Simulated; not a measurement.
# PdMn3N, a composed functional: a self-consistent calculation at fixed positions

Program: an electronic-structure code (development build), plane waves with its own PAW datasets. The cell is strained, with displaced atoms. It was generated, and needn't be a real material.

## Input

Lengths are in Å, energies in eV and positions fractional. Keys for the starting density, mixing and convergence are left out.

```yaml
crystal:
  lattice:
    - [4.055509, 0.041352, -0.078941]
    - [0.041352, 4.042018, -0.033435]
    - [-0.078941, -0.033435, 4.128347]
  atoms:
    - { symbol: Pd, position: [0.999413, 0.980086, 0.011222], spin: 1.0 }
    - { symbol: Mn, position: [0.997311, 0.519539, 0.506218], spin: -4.5 }
    - { symbol: Mn, position: [0.474562, 0.009423, 0.490111], spin: 4.5 }
    - { symbol: Mn, position: [0.496052, 0.501738, 0.010595], spin: -4.5 }
    - { symbol: "N", position: [0.501761, 0.534341, 0.515718] }
kpoints:
  mp_grid: { grid: [5, 5, 4], shift: [0.0, 0.5, 0.5] }
magnetization:
  spin_polarized: true
scf:
  occupations: { method: fermi_dirac }
hamiltonian:
  pseudopotentials: { kind: paw }
  xc:
    exchange: { pbe: { weight: 1.0, kappa: 0.615, mu: 0.1224 } }
    correlation: { pbe: 1.0 }
basis:
  ecutwfc: 420
```

## Result

- Free energy: -18862.4388 eV per cell, -3772.4878 eV per atom (its zero depends on the PAW datasets)
- Energy extrapolated to zero smearing: -18862.3877 eV per cell
- Valence electrons: 68
- k-points at the start of the run: 50
- Spin: collinear
- Total spin moment of the cell: about -3.5 μB

Electrons near each atom are the smooth valence density's integral over a sphere (radii in Å: Pd 1.40, Mn 1.40, N 1.02). The spheres may overlap, only waves up to 11 Å⁻¹ are summed, and the values aren't ionic charges. The spin moments are the program's own, from other spheres that don't overlap.

| Atom | Electrons | Spin moment, μB |
|---|---|---|
| Pd 1 | 17.23 | -0.10 |
| Mn 2 | 14.51 | -2.96 |
| Mn 3 | 14.54 | 2.93 |
| Mn 4 | 14.42 | -3.07 |
| N 5 | 4.99 | 0.03 |

Long-wave Fourier components of the smooth valence density, as its integral over the cell times exp(-iG·r), in electrons:

| h k l | d, Å | Re | Im |
|---|---|---|---|
| 0 0 1 | 4.126 | -1.93 | -1.70 |
| 1 0 0 | 4.053 | -1.76 | -1.92 |
| 0 1 0 | 4.041 | -1.90 | 3.52 |
| 1 0 -1 | 2.948 | 4.47 | 0.63 |
| 0 1 -1 | 2.910 | 4.26 | 1.63 |
| 1 1 0 | 2.890 | 4.33 | 0.89 |
| 0 1 1 | 2.864 | 4.07 | -1.28 |
| 1 0 1 | 2.837 | 4.01 | 1.73 |
| 1 -1 0 | 2.833 | 4.46 | -3.89 |
| 1 1 -1 | 2.412 | 33.0 | 2.67 |
| 1 -1 -1 | 2.353 | 32.3 | 2.52 |
| 1 1 1 | 2.325 | 32.1 | 1.06 |
| 1 -1 1 | 2.319 | 31.5 | 0.98 |
| 0 0 2 | 2.063 | 32.8 | -2.19 |

This state isn't known to be the ground state.
